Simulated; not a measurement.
# O4SbB, PBEsol with spin-orbit coupling: a self-consistent calculation at fixed positions

Program: an electronic-structure code (development build), plane waves with its own PAW datasets. The cell is a known structure type with other elements put in, then strained and with its atoms displaced. It was generated, and needn't be a real material.

## Input

Lengths are in Å, energies in eV and positions fractional. Keys for the starting density, mixing and convergence are left out.

```yaml
crystal:
  lattice:
    - [0.087841, 4.620463, 0.012865]
    - [4.626078, 0.087841, -0.013722]
    - [2.367428, 2.344337, -3.583336]
  atoms:
    - { symbol: O, position: [0.456432, 0.315648, 0.68327] }
    - { symbol: O, position: [0.636589, 0.097684, 0.314655] }
    - { symbol: O, position: [0.884634, 0.968672, 0.728583] }
    - { symbol: O, position: [0.018662, 0.597187, 0.243313] }
    - { symbol: Sb, position: [0.981319, 0.980236, 0.016777] }
    - { symbol: B, position: [0.796555, 0.241572, 0.50205] }
kpoints:
  mp_grid: { grid: [5, 5, 5], shift: [0.0, 0.5, 0.0] }
magnetization:
  noncollinear: true
  spin_orbit: true
scf:
  occupations: { method: gaussian, width: 0.0105 }
hamiltonian:
  pseudopotentials: { kind: paw_fr }
  xc: pbesol
basis:
  ecutwfc: 420
```

## Result

- Free energy: -8802.4935 eV per cell, -1467.0823 eV per atom (its zero depends on the PAW datasets)
- Energy extrapolated to zero smearing: -8802.4935 eV per cell
- Valence electrons: 42
- k-points at the start of the run: 63
- Spin: spinor wavefunctions, with every site's spin moment under 0.01 μB

Electrons near each atom are the smooth valence density's integral over a sphere (radii in Å: O 0.95, Sb 1.40, B 1.15). The spheres may overlap, only waves up to 11 Å⁻¹ are summed, and the values aren't ionic charges.

| Atom | Electrons |
|---|---|
| O 1 | 5.74 |
| O 2 | 5.69 |
| O 3 | 6.05 |
| O 4 | 6.12 |
| Sb 5 | 15.25 |
| B 6 | 4.50 |

Long-wave Fourier components of the smooth valence density, as its integral over the cell times exp(-iG·r), in electrons:

| h k l | d, Å | Re | Im |
|---|---|---|---|
| 0 1 1 | 3.896 | 12.1 | 8.21 |
| 1 0 0 | 3.892 | 11.2 | 7.97 |
| 0 1 0 | 3.874 | 13.2 | -3.97 |
| 1 0 1 | 3.872 | 13.7 | -5.51 |
| 0 0 1 | 3.583 | 3.98 | -1.05 |
| 1 1 1 | 3.331 | 6.91 | 4.90 |
| 1 -1 0 | 3.207 | 6.38 | -1.97 |
| 1 1 2 | 2.440 | 9.66 | -11.8 |
| 1 1 0 | 2.439 | 7.55 | 14.9 |
| 1 -1 -1 | 2.399 | 7.97 | -11.2 |
| 1 -1 1 | 2.380 | 7.40 | 11.4 |
| 0 2 1 | 2.312 | -2.59 | -0.30 |
| 2 0 1 | 2.309 | -2.81 | 0.88 |
| 0 1 2 | 2.127 | 4.42 | 1.96 |

This state isn't known to be the ground state.
